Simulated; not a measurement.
# SrMnO3, HSE06: a self-consistent calculation at fixed positions

Program: an electronic-structure code (development build), plane waves with its own PAW datasets. The cell is a known structure type with other elements put in, at an estimated volume. It was generated, and needn't be a real material.

## Input

Lengths are in Å, energies in eV and positions fractional. Keys for the starting density, mixing and convergence are left out.

```yaml
crystal:
  lattice:
    - [3.94326137, 0.0, 0.0]
    - [0.01101155, 3.94324206, 0.0]
    - [0.01101155, 0.01098209, 3.9432319]
  atoms:
    - { symbol: Sr, position: [0.0, 0.0, 0.0] }
    - { symbol: Mn, position: [0.488, 0.488, 0.488], spin: 4.5 }
    - { symbol: O, position: [0.5116, 0.5116, 0.0195] }
    - { symbol: O, position: [0.0195, 0.5116, 0.5116] }
    - { symbol: O, position: [0.5116, 0.0195, 0.5116] }
kpoints:
  mp_grid: { grid: [5, 5, 5], shift: [0, 0, 0] }
magnetization:
  spin_polarized: true
scf:
  occupations: { method: fermi_dirac }
hamiltonian:
  pseudopotentials: { kind: paw }
  xc: hse06
basis:
  ecutwfc: 420
```

## Result

- Free energy: -9149.7821 eV per cell, -1829.9564 eV per atom (its zero depends on the PAW datasets)
- Energy extrapolated to zero smearing: -9149.7819 eV per cell
- Valence electrons: 43
- k-points at the start of the run: 19
- Spin: collinear
- Total spin moment of the cell: about 3.0 μB

Electrons near each atom are the smooth valence density's integral over a sphere (radii in Å: Sr 1.40, Mn 1.40, O 0.95). The spheres may overlap, only waves up to 11 Å⁻¹ are summed, and the values aren't ionic charges. The spin moments are the program's own, from other spheres that don't overlap.

| Atom | Electrons | Spin moment, μB |
|---|---|---|
| Sr 1 | 8.00 | 0.00 |
| Mn 2 | 15.27 | 2.67 |
| O 3 | 5.70 | -0.02 |
| O 4 | 5.70 | -0.02 |
| O 5 | 5.70 | -0.02 |

Long-wave Fourier components of the smooth valence density, as its integral over the cell times exp(-iG·r), in electrons:

| h k l | d, Å | Re | Im |
|---|---|---|---|
| 0 1 0 | 3.943 | -10.6 | -0.77 |
| 0 0 1 | 3.943 | -10.6 | -0.77 |
| 1 0 0 | 3.943 | -10.6 | -0.77 |
| 0 1 1 | 2.792 | 9.59 | 2.57 |
| 1 0 1 | 2.792 | 9.59 | 2.57 |
| 1 1 0 | 2.792 | 9.59 | 2.57 |
| 1 -1 0 | 2.784 | 9.54 | 0.00 |
| 0 1 -1 | 2.784 | 9.54 | 0.00 |
| 1 0 -1 | 2.784 | 9.54 | 0.00 |
| 1 1 1 | 2.283 | 5.25 | -4.81 |
| 1 1 -1 | 2.275 | 5.37 | -1.62 |
| 1 -1 1 | 2.275 | 5.37 | -1.62 |
| 1 -1 -1 | 2.275 | 5.37 | 1.62 |
| 0 2 0 | 1.972 | 18.1 | -0.49 |

This state isn't known to be the ground state.
